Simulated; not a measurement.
# Yb2Sn6, PBE: a self-consistent calculation at fixed positions

Program: an electronic-structure code (development build), plane waves with its own PAW datasets. The cell is strained, with displaced atoms. It was generated, and needn't be a real material.

## Input

Lengths are in Å, energies in eV and positions fractional. Keys for the starting density, mixing and convergence are left out.

```yaml
crystal:
  lattice:
    - [9.568271, -0.020134, -0.004556]
    - [-0.010067, 4.693068, 0.020993]
    - [-0.002278, 0.020993, 4.846035]
  atoms:
    - { symbol: Yb, position: [0.003305, 0.941905, 0.023671] }
    - { symbol: Yb, position: [0.51926, 0.962039, 0.033141] }
    - { symbol: Sn, position: [0.986935, 0.574264, 0.506255] }
    - { symbol: Sn, position: [0.490005, 0.462565, 0.440279] }
    - { symbol: Sn, position: [0.282642, 0.01494, 0.392156] }
    - { symbol: Sn, position: [0.731489, 0.008695, 0.572558] }
    - { symbol: Sn, position: [0.249304, 0.548042, 0.944601] }
    - { symbol: Sn, position: [0.769883, 0.529276, 0.971338] }
kpoints:
  mp_grid: { grid: [2, 4, 4], shift: [0.0, 0.5, 0.0] }
magnetization:
  spin_polarized: false
scf:
  occupations: { method: fermi_dirac }
hamiltonian:
  pseudopotentials: { kind: paw }
  xc: pbe
basis:
  ecutwfc: 420
```

## Result

- Free energy: -63736.8602 eV per cell, -7967.1075 eV per atom (its zero depends on the PAW datasets)
- Energy extrapolated to zero smearing: -63736.7616 eV per cell
- Valence electrons: 132
- k-points at the start of the run: 16
- Spin: not polarised

Electrons near each atom are the smooth valence density's integral over a sphere (radii in Å: Yb 1.40, Sn 1.40). The spheres may overlap, only waves up to 11 Å⁻¹ are summed, and the values aren't ionic charges.

| Atom | Electrons |
|---|---|
| Yb 1 | 22.11 |
| Yb 2 | 22.13 |
| Sn 3 | 12.23 |
| Sn 4 | 12.24 |
| Sn 5 | 12.26 |
| Sn 6 | 12.24 |
| Sn 7 | 12.19 |
| Sn 8 | 12.26 |

Long-wave Fourier components of the smooth valence density, as its integral over the cell times exp(-iG·r), in electrons:

| h k l | d, Å | Re | Im |
|---|---|---|---|
| 1 0 0 | 9.568 | -2.36 | 2.62 |
| 0 0 1 | 4.846 | 21.2 | -7.18 |
| 2 0 0 | 4.784 | 19.1 | 1.94 |
| 0 1 0 | 4.693 | 18.4 | 18.0 |
| 1 0 -1 | 4.325 | 12.8 | -5.72 |
| 1 0 1 | 4.322 | -5.45 | 7.12 |
| 1 -1 0 | 4.221 | -4.25 | -8.23 |
| 1 1 0 | 4.206 | -4.52 | 11.7 |
| 2 0 -1 | 3.406 | 11.9 | 6.27 |
| 2 0 1 | 3.403 | 16.3 | -18.6 |
| 0 1 1 | 3.386 | 16.5 | 4.18 |
| 2 -1 0 | 3.357 | 15.7 | -17.0 |
| 0 1 -1 | 3.356 | 17.7 | 22.6 |
| 2 1 0 | 3.343 | 17.1 | 1.51 |

This state isn't known to be the ground state.
